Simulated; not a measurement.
# Lu2Co4, HSE06: a self-consistent calculation at fixed positions

Program: an electronic-structure code (development build), plane waves with its own PAW datasets. The cell matches entry 1524387 of the Crystallography Open Database, at 1.043 times its volume per atom.

## Input

Lengths are in Å, energies in eV and positions fractional. Keys for the starting density, mixing and convergence are left out.

```yaml
crystal:
  lattice:
    - [0.0, 3.61181273, 3.61181273]
    - [3.61181273, 0.0, 3.61181273]
    - [3.61181273, 3.61181273, 0.0]
  atoms:
    - { symbol: Lu, position: [0.0, 0.0, 0.0] }
    - { symbol: Lu, position: [0.25, 0.25, 0.25] }
    - { symbol: Co, position: [0.625, 0.625, 0.625], spin: 3.0 }
    - { symbol: Co, position: [0.125, 0.625, 0.625], spin: 3.0 }
    - { symbol: Co, position: [0.625, 0.625, 0.125], spin: 3.0 }
    - { symbol: Co, position: [0.625, 0.125, 0.625], spin: 3.0 }
kpoints:
  mp_grid: { grid: [4, 4, 4], shift: [0, 0, 0] }
magnetization:
  spin_polarized: true
scf:
  occupations: { method: fermi_dirac }
hamiltonian:
  pseudopotentials: { kind: paw }
  xc: hse06
basis:
  ecutwfc: 420
```

## Result

- Free energy: -49961.8864 eV per cell, -8326.9811 eV per atom (its zero depends on the PAW datasets)
- Energy extrapolated to zero smearing: -49961.8474 eV per cell
- Valence electrons: 118
- k-points at the start of the run: 8
- Spin: collinear
- Total spin moment of the cell: about 4.7 μB

Electrons near each atom are the smooth valence density's integral over a sphere (radii in Å: Lu 1.40, Co 1.39). The spheres may overlap, only waves up to 11 Å⁻¹ are summed, and the values aren't ionic charges. The spin moments are the program's own, from other spheres that don't overlap.

| Atom | Electrons | Spin moment, μB |
|---|---|---|
| Lu 1 | 22.97 | -0.36 |
| Lu 2 | 22.97 | -0.36 |
| Co 3 | 16.67 | 1.78 |
| Co 4 | 16.67 | 1.78 |
| Co 5 | 16.67 | 1.78 |
| Co 6 | 16.67 | 1.78 |

Long-wave Fourier components of the smooth valence density, as its integral over the cell times exp(-iG·r), in electrons:

| h k l | d, Å | Re | Im |
|---|---|---|---|
| 0 0 1 | 4.171 | -0.31 | 0.31 |
| 0 1 0 | 4.171 | -0.31 | 0.31 |
| 1 0 0 | 4.171 | -0.31 | 0.31 |
| 1 1 1 | 4.171 | -0.31 | -0.31 |
| 1 2 1 | 2.554 | 30.9 | 0.00 |
| 2 1 1 | 2.554 | 30.9 | 0.00 |
| 0 1 -1 | 2.554 | 30.9 | 0.00 |
| 1 0 -1 | 2.554 | 30.9 | 0.00 |
| 1 1 2 | 2.554 | 30.9 | 0.00 |
| 1 -1 0 | 2.554 | 30.9 | 0.00 |
| 0 1 2 | 2.178 | 28.1 | 28.1 |
| 0 2 1 | 2.178 | 28.1 | 28.1 |
| 1 0 2 | 2.178 | 28.1 | 28.1 |
| 1 1 -1 | 2.178 | 28.1 | -28.1 |

This state isn't known to be the ground state.
